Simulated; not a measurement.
# Co5Ho, a composed functional: a self-consistent calculation at fixed positions

Program: an electronic-structure code (development build), plane waves with its own PAW datasets. The cell is a known structure type with other elements put in, at an estimated volume. It was generated, and needn't be a real material.

## Input

Lengths are in Å, energies in eV and positions fractional. Keys for the starting density, mixing and convergence are left out.

```yaml
crystal:
  lattice:
    - [2.42605113, 4.20204193, 0.0]
    - [-2.42605113, 4.20204193, 0.0]
    - [0.0, 0.0, 3.93813738]
  atoms:
    - { symbol: Co, position: [0.5, 0.5, 0.5] }
    - { symbol: Co, position: [0.5, 0.0, 0.5] }
    - { symbol: Co, position: [0.0, 0.5, 0.5] }
    - { symbol: Ho, position: [0.0, 0.0, 0.0] }
    - { symbol: Co, position: [0.3333, 0.3334, 0.0] }
    - { symbol: Co, position: [0.6666, 0.6667, 0.0] }
kpoints:
  mp_grid: { grid: [4, 4, 5], shift: [0.0, 0.0, 0.5] }
magnetization:
  spin_polarized: false
scf:
  occupations: { method: methfessel_paxton, width: 0.0278 }
  lower_state_search: "off"
hamiltonian:
  pseudopotentials: { kind: paw }
  xc:
    exchange: { pbe: { weight: 1.0, kappa: 0.713, mu: 0.1882 } }
    correlation: pbe
basis:
  ecutwfc: 420
```

## Result

- Free energy: -36840.5772 eV per cell, -6140.0962 eV per atom (its zero depends on the PAW datasets)
- Energy extrapolated to zero smearing: -36840.5769 eV per cell
- Valence electrons: 106
- k-points at the start of the run: 21
- Spin: not polarised

Electrons near each atom are the smooth valence density's integral over a sphere (radii in Å: Co 1.39, Ho 1.40). The spheres may overlap, only waves up to 11 Å⁻¹ are summed, and the values aren't ionic charges.

| Atom | Electrons |
|---|---|
| Co 1 | 16.99 |
| Co 2 | 16.99 |
| Co 3 | 16.99 |
| Ho 4 | 19.04 |
| Co 5 | 16.96 |
| Co 6 | 16.96 |

Long-wave Fourier components of the smooth valence density, as its integral over the cell times exp(-iG·r), in electrons:

| h k l | d, Å | Re | Im |
|---|---|---|---|
| 0 1 0 | 4.202 | -12.5 | 0.00 |
| 1 0 0 | 4.202 | -12.5 | 0.00 |
| 1 1 0 | 4.202 | -12.5 | 0.00 |
| 0 0 1 | 3.938 | 1.81 | 0.00 |
| 0 1 1 | 2.873 | 13.1 | 0.00 |
| 0 1 -1 | 2.873 | 13.1 | 0.00 |
| 1 0 1 | 2.873 | 13.1 | 0.00 |
| 1 0 -1 | 2.873 | 13.1 | 0.00 |
| 1 1 1 | 2.873 | 13.1 | 0.00 |
| 1 1 -1 | 2.873 | 13.1 | 0.00 |
| 1 -1 0 | 2.426 | 22.4 | 0.01 |
| 1 2 0 | 2.426 | 22.4 | -0.01 |
| 2 1 0 | 2.426 | 22.4 | 0.01 |
| 0 2 0 | 2.101 | 29.7 | 0.01 |

This state isn't known to be the ground state.
